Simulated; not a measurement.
# N2Ga2F6H6, PBE: a self-consistent calculation at fixed positions

Program: an electronic-structure code (development build), plane waves with its own PAW datasets. The cell is a crystal's, with a point defect. It was generated, and needn't be a real material.

## Input

Lengths are in Å, energies in eV and positions fractional. Keys for the starting density, mixing and convergence are left out.

```yaml
crystal:
  lattice:
    - [-5.465297, -0.049855, -0.011033]
    - [-0.049855, -5.403131, 0.033653]
    - [0.034921, 2.671082, 4.960215]
  atoms:
    - { symbol: "N", position: [0.776402, 0.33688, 0.182331] }
    - { symbol: "N", position: [0.221135, 0.830416, 0.1718] }
    - { symbol: Ga, position: [0.705152, 0.954098, 0.417256] }
    - { symbol: F, position: [0.283124, 0.459224, 0.404535] }
    - { symbol: F, position: [0.504583, 0.394647, 0.817424] }
    - { symbol: F, position: [0.487429, 0.918094, 0.82199] }
    - { symbol: H, position: [0.698294, 0.56787, 0.285223] }
    - { symbol: H, position: [0.278451, 0.726571, 0.26736] }
    - { symbol: H, position: [0.276348, 0.051633, 0.268867] }
    - { symbol: H, position: [0.727914, 0.239923, 0.269372] }
    - { symbol: Ga, position: [0.764627, 0.141696, 0.789506] }
    - { symbol: F, position: [0.256463, 0.660361, 0.813446] }
    - { symbol: H, position: [0.933504, 0.354444, 0.241891] }
    - { symbol: H, position: [0.046984, 0.870095, 0.226294] }
    - { symbol: F, position: [0.994146, 0.391935, 0.778051] }
    - { symbol: F, position: [0.017606, 0.895073, 0.784824] }
kpoints:
  mp_grid: { grid: [4, 4, 4], shift: [0.0, 0.5, 0.0] }
magnetization:
  spin_polarized: false
scf:
  occupations: { method: fermi_dirac }
  lower_state_search: "off"
hamiltonian:
  pseudopotentials: { kind: paw }
  xc: pbe
basis:
  ecutwfc: 420
```

## Result

- Free energy: -13266.8422 eV per cell, -829.1776 eV per atom (its zero depends on the PAW datasets)
- Energy extrapolated to zero smearing: -13266.7844 eV per cell
- Valence electrons: 84
- k-points at the start of the run: 32
- Spin: not polarised

Electrons near each atom are the smooth valence density's integral over a sphere (radii in Å: N 1.02, Ga 1.40, F 0.96, H 0.66). The spheres may overlap, only waves up to 11 Å⁻¹ are summed, and the values aren't ionic charges.

| Atom | Electrons |
|---|---|
| N 1 | 5.62 |
| N 2 | 5.32 |
| Ga 3 | 12.24 |
| F 4 | 6.56 |
| F 5 | 6.66 |
| F 6 | 6.64 |
| H 7 | 0.75 |
| H 8 | 1.00 |
| H 9 | 0.80 |
| H 10 | 1.20 |
| Ga 11 | 13.64 |
| F 12 | 6.45 |
| H 13 | 1.20 |
| H 14 | 1.03 |
| F 15 | 6.67 |
| F 16 | 6.67 |

Long-wave Fourier components of the smooth valence density, as its integral over the cell times exp(-iG·r), in electrons:

| h k l | d, Å | Re | Im |
|---|---|---|---|
| 1 0 0 | 5.465 | -1.36 | 8.42 |
| 0 0 1 | 4.977 | 1.89 | 19.8 |
| 0 1 0 | 4.773 | 7.93 | -2.66 |
| 0 1 -1 | 4.723 | -7.34 | -3.84 |
| 1 0 -1 | 3.687 | 3.46 | -5.41 |
| 1 0 1 | 3.672 | -0.40 | -2.02 |
| 1 1 0 | 3.620 | 15.7 | 16.8 |
| 1 1 -1 | 3.606 | 16.2 | -19.6 |
| 1 -1 0 | 3.570 | -17.6 | 18.2 |
| 1 -1 1 | 3.542 | -13.5 | -19.2 |
| 0 1 1 | 2.843 | 1.57 | 1.18 |
| 0 1 -2 | 2.812 | 0.10 | 1.08 |
| 2 0 0 | 2.732 | -12.0 | -0.84 |
| 0 2 -1 | 2.701 | -13.2 | -0.67 |

This state isn't known to be the ground state.
